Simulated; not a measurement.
# NiTi3O12Ca4, PBE +U: a self-consistent calculation at fixed positions

Program: an electronic-structure code (development build), plane waves with its own PAW datasets. The cell is a crystal's, with a point defect. It was generated, and needn't be a real material.

## Input

Lengths are in Å, energies in eV and positions fractional. Keys for the starting density, mixing and convergence are left out.

```yaml
crystal:
  lattice:
    - [3.81490831, 3.81490831, 0.0]
    - [-3.81490831, 3.81490831, 0.0]
    - [0.0, 0.0, 7.62981662]
  atoms:
    - { symbol: Ni, position: [0.0, 0.0, 0.0], spin: 2.0 }
    - { symbol: Ti, position: [0.0, 0.0, 0.5] }
    - { symbol: Ti, position: [0.5, 0.5, 0.0] }
    - { symbol: Ti, position: [0.5, 0.5, 0.5] }
    - { symbol: O, position: [0.258787456, 0.741212544, 0.0] }
    - { symbol: O, position: [0.25, 0.75, 0.5] }
    - { symbol: O, position: [0.741212544, 0.258787456, 0.0] }
    - { symbol: O, position: [0.75, 0.25, 0.5] }
    - { symbol: O, position: [0.258787456, 0.258787456, 0.0] }
    - { symbol: O, position: [0.25, 0.25, 0.5] }
    - { symbol: O, position: [0.741212544, 0.741212544, 0.0] }
    - { symbol: O, position: [0.75, 0.75, 0.5] }
    - { symbol: O, position: [0.0, 0.0, 0.258787456] }
    - { symbol: O, position: [0.0, 0.0, 0.741212544] }
    - { symbol: O, position: [0.5, 0.5, 0.25] }
    - { symbol: O, position: [0.5, 0.5, 0.75] }
    - { symbol: Ca, position: [0.5, 0.0, 0.25] }
    - { symbol: Ca, position: [0.5, 0.0, 0.75] }
    - { symbol: Ca, position: [0.0, 0.5, 0.25] }
    - { symbol: Ca, position: [0.0, 0.5, 0.75] }
kpoints:
  mp_grid: { grid: [4, 4, 3], shift: [0.0, 0.0, 0.5] }
magnetization:
  spin_polarized: true
scf:
  occupations: { method: fermi_dirac, width: 0.0187 }
hamiltonian:
  pseudopotentials: { kind: paw }
  xc: pbe
  hubbard:
    projectors: all-electron-ortho-atomic
    sites: [{ species: Ni, l: d, u_eff: 6.18 }]
basis:
  ecutwfc: 420
total_charge: -2
```

## Result

- Free energy: -27415.7430 eV per cell, -1370.7872 eV per atom (its zero depends on the PAW datasets)
- Energy extrapolated to zero smearing: -27415.7430 eV per cell
- Valence electrons: 168
- k-points at the start of the run: 12
- Spin: collinear
- Total spin moment of the cell: about 2.0 μB

Electrons near each atom are the smooth valence density's integral over a sphere (radii in Å: Ni 1.38, Ti 1.40, O 0.95, Ca 1.40). The spheres may overlap, only waves up to 11 Å⁻¹ are summed, and the values aren't ionic charges. The spin moments are the program's own, from other spheres that don't overlap.

| Atom | Electrons | Spin moment, μB |
|---|---|---|
| Ni 1 | 18.31 | 1.65 |
| Ti 2 | 12.94 | 0.01 |
| Ti 3 | 13.20 | 0.03 |
| Ti 4 | 12.63 | 0.00 |
| O 5 | 5.78 | 0.04 |
| O 6 | 5.81 | 0.00 |
| O 7 | 5.78 | 0.04 |
| O 8 | 5.81 | 0.00 |
| O 9 | 5.78 | 0.04 |
| O 10 | 5.81 | 0.00 |
| O 11 | 5.78 | 0.04 |
| O 12 | 5.81 | 0.00 |
| O 13 | 5.78 | 0.04 |
| O 14 | 5.78 | 0.04 |
| O 15 | 5.81 | 0.00 |
| O 16 | 5.81 | 0.00 |
| Ca 17 | 8.43 | 0.00 |
| Ca 18 | 8.43 | 0.00 |
| Ca 19 | 8.43 | 0.00 |
| Ca 20 | 8.43 | 0.00 |

Eigenvalues of the Hubbard occupation matrices (spin up; spin down):

- Ni 1 3d: 0.99 0.99 0.99 0.99 1.00; 0.16 0.18 0.99 0.99 0.99

Long-wave Fourier components of the smooth valence density, as its integral over the cell times exp(-iG·r), in electrons:

| h k l | d, Å | Re | Im |
|---|---|---|---|
| 0 0 1 | 7.630 | 5.78 | 0.00 |
| 1 0 0 | 5.395 | 5.09 | 0.00 |
| 0 1 0 | 5.395 | 5.09 | 0.00 |
| 1 0 1 | 4.405 | 4.53 | 0.00 |
| 1 0 -1 | 4.405 | 4.53 | 0.00 |
| 0 1 1 | 4.405 | 4.53 | 0.00 |
| 0 1 -1 | 4.405 | 4.53 | 0.00 |
| 1 -1 0 | 3.815 | 34.1 | 0.00 |
| 0 0 2 | 3.815 | 34.2 | 0.00 |
| 1 1 0 | 3.815 | 34.1 | 0.00 |
| 1 -1 1 | 3.412 | 5.79 | 0.00 |
| 1 -1 -1 | 3.412 | 5.79 | 0.00 |
| 1 1 1 | 3.412 | 5.79 | 0.00 |
| 1 1 -1 | 3.412 | 5.79 | 0.00 |

This state isn't known to be the ground state.
